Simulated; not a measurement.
# Sr4Pt4As6, PBE: a self-consistent calculation at fixed positions

Program: an electronic-structure code (development build), plane waves with its own PAW datasets. The cell is a known structure type with other elements put in, at an estimated volume. It was generated, and needn't be a real material.

## Input

Lengths are in Å, energies in eV and positions fractional. Keys for the starting density, mixing and convergence are left out.

```yaml
crystal:
  lattice:
    - [0.0, 4.3447, 0.0]
    - [8.237389, -2.17235, 0.0]
    - [-1.05011, 2.17235, -9.794679]
  atoms:
    - { symbol: Sr, position: [0.26694, 0.86979, 0.33591] }
    - { symbol: Sr, position: [0.73306, 0.13021, 0.66409] }
    - { symbol: Sr, position: [0.39248, 0.73675, 0.95179] }
    - { symbol: Sr, position: [0.60752, 0.26325, 0.04821] }
    - { symbol: Pt, position: [0.03802, 0.76172, 0.68568] }
    - { symbol: Pt, position: [0.96198, 0.23828, 0.31432] }
    - { symbol: Pt, position: [0.4113, 0.4737, 0.6511] }
    - { symbol: Pt, position: [0.5887, 0.5263, 0.3489] }
    - { symbol: As, position: [0.07517, 0.02567, 0.87533] }
    - { symbol: As, position: [0.92483, 0.97433, 0.12467] }
    - { symbol: As, position: [0.15194, 0.50662, 0.20274] }
    - { symbol: As, position: [0.84806, 0.49338, 0.79726] }
    - { symbol: As, position: [0.3892, 0.23654, 0.45814] }
    - { symbol: As, position: [0.6108, 0.76346, 0.54186] }
kpoints:
  mp_grid: { grid: [4, 3, 2], shift: [0.0, 0.0, 0.5] }
magnetization:
  spin_polarized: false
scf:
  occupations: { method: fermi_dirac }
  lower_state_search: "off"
hamiltonian:
  pseudopotentials: { kind: paw }
  xc: pbe
basis:
  ecutwfc: 420
```

## Result

- Free energy: -93416.2646 eV per cell, -6672.5903 eV per atom (its zero depends on the PAW datasets)
- Energy extrapolated to zero smearing: -93416.1334 eV per cell
- Valence electrons: 202
- k-points at the start of the run: 12
- Spin: not polarised

Electrons near each atom are the smooth valence density's integral over a sphere (radii in Å: Sr 1.40, Pt 1.40, As 1.40). The spheres may overlap, only waves up to 11 Å⁻¹ are summed, and the values aren't ionic charges.

| Atom | Electrons |
|---|---|
| Sr 1 | 8.07 |
| Sr 2 | 8.07 |
| Sr 3 | 8.04 |
| Sr 4 | 8.04 |
| Pt 5 | 16.89 |
| Pt 6 | 16.89 |
| Pt 7 | 16.86 |
| Pt 8 | 16.86 |
| As 9 | 14.04 |
| As 10 | 14.04 |
| As 11 | 14.10 |
| As 12 | 14.10 |
| As 13 | 14.11 |
| As 14 | 14.11 |

Long-wave Fourier components of the smooth valence density, as its integral over the cell times exp(-iG·r), in electrons:

| h k l | d, Å | Re | Im |
|---|---|---|---|
| 0 0 1 | 9.795 | -24.3 | 0.00 |
| 0 1 0 | 8.191 | -18.0 | 0.00 |
| 0 1 -1 | 6.641 | 42.3 | 0.00 |
| 0 1 1 | 5.977 | -3.08 | 0.00 |
| 0 0 2 | 4.897 | -24.1 | 0.00 |
| 0 1 -2 | 4.416 | 7.86 | 0.00 |
| 1 0 0 | 4.129 | 9.10 | 0.00 |
| 1 -1 1 | 4.129 | 9.10 | 0.00 |
| 0 2 0 | 4.095 | 8.61 | 0.00 |
| 1 0 1 | 4.083 | 25.4 | 0.00 |
| 1 -1 0 | 4.083 | 25.4 | 0.00 |
| 0 1 2 | 4.019 | 40.1 | 0.00 |
| 0 2 -1 | 3.930 | 27.0 | 0.00 |
| 0 2 1 | 3.643 | 31.0 | 0.00 |

This state isn't known to be the ground state.
